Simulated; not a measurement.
# La4In2Ge4, r2SCAN: a self-consistent calculation at fixed positions

Program: an electronic-structure code (development build), plane waves with its own PAW datasets. The cell is a known structure type with other elements put in, then strained and with its atoms displaced. It was generated, and needn't be a real material.

## Input

Lengths are in Å, energies in eV and positions fractional. Keys for the starting density, mixing and convergence are left out.

```yaml
crystal:
  lattice:
    - [7.156832, 0.007572, 0.044201]
    - [0.007572, 7.339958, -0.033115]
    - [0.025259, -0.018924, 4.07686]
  atoms:
    - { symbol: La, position: [0.213912, 0.618237, 0.536428] }
    - { symbol: La, position: [0.326874, 0.184811, 0.526099] }
    - { symbol: La, position: [0.823984, 0.317447, 0.420797] }
    - { symbol: La, position: [0.683912, 0.778099, 0.516066] }
    - { symbol: In, position: [0.005221, 0.014127, 0.020127] }
    - { symbol: In, position: [0.492281, 0.466596, 0.020486] }
    - { symbol: Ge, position: [0.370222, 0.859229, 0.964054] }
    - { symbol: Ge, position: [0.140398, 0.378929, 0.013965] }
    - { symbol: Ge, position: [0.652794, 0.106058, 0.027764] }
    - { symbol: Ge, position: [0.91621, 0.601001, 0.02264] }
kpoints:
  mp_grid: { grid: [3, 3, 5], shift: [0.5, 0.0, 0.5] }
magnetization:
  spin_polarized: false
scf:
  occupations: { method: fermi_dirac }
  lower_state_search: "off"
hamiltonian:
  pseudopotentials: { kind: paw }
  xc: r2scan
basis:
  ecutwfc: 500
```

## Result

- Free energy: -53496.3894 eV per cell, -5349.6389 eV per atom (its zero depends on the PAW datasets)
- Energy extrapolated to zero smearing: -53496.3171 eV per cell
- Valence electrons: 126
- k-points at the start of the run: 23
- Spin: not polarised

Electrons near each atom are the smooth valence density's integral over a sphere (radii in Å: La 1.40, In 1.40, Ge 1.40). The spheres may overlap, only waves up to 11 Å⁻¹ are summed, and the values aren't ionic charges.

| Atom | Electrons |
|---|---|
| La 1 | 8.59 |
| La 2 | 8.42 |
| La 3 | 8.57 |
| La 4 | 8.35 |
| In 5 | 11.60 |
| In 6 | 11.79 |
| Ge 7 | 13.16 |
| Ge 8 | 13.69 |
| Ge 9 | 13.30 |
| Ge 10 | 13.43 |

Long-wave Fourier components of the smooth valence density, as its integral over the cell times exp(-iG·r), in electrons:

| h k l | d, Å | Re | Im |
|---|---|---|---|
| 0 1 0 | 7.340 | -6.49 | -4.24 |
| 1 0 0 | 7.156 | 1.41 | -3.76 |
| 1 1 0 | 5.130 | -7.58 | 3.77 |
| 1 -1 0 | 5.118 | -9.63 | 7.11 |
| 0 0 1 | 4.077 | 39.6 | -4.39 |
| 0 2 0 | 3.670 | 9.14 | -0.86 |
| 2 0 0 | 3.578 | 1.92 | 2.04 |
| 0 1 -1 | 3.578 | 7.42 | -4.22 |
| 1 0 1 | 3.561 | 11.0 | -5.80 |
| 0 1 1 | 3.550 | -4.54 | 0.85 |
| 1 0 -1 | 3.523 | -2.91 | 2.07 |
| 1 2 0 | 3.268 | 21.9 | -6.80 |
| 1 -2 0 | 3.263 | -11.1 | 6.19 |
| 2 1 0 | 3.219 | -17.6 | 1.36 |

This state isn't known to be the ground state.
